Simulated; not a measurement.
# Ga5H9, PBE: a self-consistent calculation at fixed positions

Program: an electronic-structure code (development build), plane waves with its own PAW datasets. The cell is a known structure type with other elements put in, then strained and with its atoms displaced. It was generated, and needn't be a real material.

## Input

Lengths are in Å, energies in eV and positions fractional. Keys for the starting density, mixing and convergence are left out.

```yaml
crystal:
  lattice:
    - [0.028172, 0.042248, 6.382468]
    - [4.311674, -4.188976, 3.181867]
    - [4.217356, 4.122829, -3.144375]
  atoms:
    - { symbol: Ga, position: [0.199121, 0.998645, 0.008447] }
    - { symbol: H, position: [0.099781, 0.336196, 0.323498] }
    - { symbol: H, position: [0.412422, 0.658097, 0.330765] }
    - { symbol: H, position: [0.087435, 0.66459, 0.660698] }
    - { symbol: H, position: [0.756664, 0.32819, 0.665165] }
    - { symbol: H, position: [0.436253, 0.006217, 0.997332] }
    - { symbol: Ga, position: [0.009971, 0.166392, 0.179977] }
    - { symbol: Ga, position: [0.185501, 0.827125, 0.183402] }
    - { symbol: Ga, position: [0.997716, 0.829981, 0.820966] }
    - { symbol: Ga, position: [0.830988, 0.162637, 0.826693] }
    - { symbol: H, position: [0.976797, 0.996031, 0.280361] }
    - { symbol: H, position: [0.970482, 0.716825, 0.999343] }
    - { symbol: H, position: [0.697959, 0.994704, 0.731138] }
    - { symbol: H, position: [0.705289, 0.267036, 0.014345] }
kpoints:
  mp_grid: { grid: [4, 3, 3], shift: [0.0, 0.5, 0.0] }
magnetization:
  spin_polarized: false
scf:
  occupations: { method: fermi_dirac }
  lower_state_search: "off"
hamiltonian:
  pseudopotentials: { kind: paw }
  xc: pbe
basis:
  ecutwfc: 420
```

## Result

- Free energy: -19039.6322 eV per cell, -1359.9737 eV per atom (its zero depends on the PAW datasets)
- Energy extrapolated to zero smearing: -19039.6322 eV per cell
- Valence electrons: 74
- k-points at the start of the run: 19
- Spin: not polarised

Electrons near each atom are the smooth valence density's integral over a sphere (radii in Å: Ga 1.40, H 0.66). The spheres may overlap, only waves up to 11 Å⁻¹ are summed, and the values aren't ionic charges.

| Atom | Electrons |
|---|---|
| Ga 1 | 14.75 |
| H 2 | 0.69 |
| H 3 | 0.76 |
| H 4 | 0.69 |
| H 5 | 0.71 |
| H 6 | 0.65 |
| Ga 7 | 13.98 |
| Ga 8 | 13.96 |
| Ga 9 | 13.79 |
| Ga 10 | 13.92 |
| H 11 | 0.74 |
| H 12 | 0.69 |
| H 13 | 0.74 |
| H 14 | 0.72 |

Long-wave Fourier components of the smooth valence density, as its integral over the cell times exp(-iG·r), in electrons:

| h k l | d, Å | Re | Im |
|---|---|---|---|
| 0 1 0 | 6.015 | 35.1 | 0.57 |
| 0 0 1 | 5.921 | 32.3 | -1.08 |
| 1 1 0 | 5.132 | 37.3 | -10.1 |
| 1 0 0 | 5.104 | 36.9 | -10.9 |
| 1 0 -1 | 5.088 | 38.0 | -10.1 |
| 1 1 -1 | 5.038 | 38.2 | -9.55 |
| 0 1 1 | 4.264 | 21.0 | -0.53 |
| 0 1 -1 | 4.176 | 21.2 | 0.02 |
| 1 2 0 | 3.282 | 1.12 | -8.74 |
| 1 -1 -1 | 3.276 | 0.60 | -8.79 |
| 1 1 1 | 3.268 | -3.71 | -9.35 |
| 1 -1 0 | 3.260 | 0.30 | -8.27 |
| 1 0 1 | 3.241 | -3.67 | -8.11 |
| 1 2 -1 | 3.237 | 1.75 | -8.91 |

This state isn't known to be the ground state.
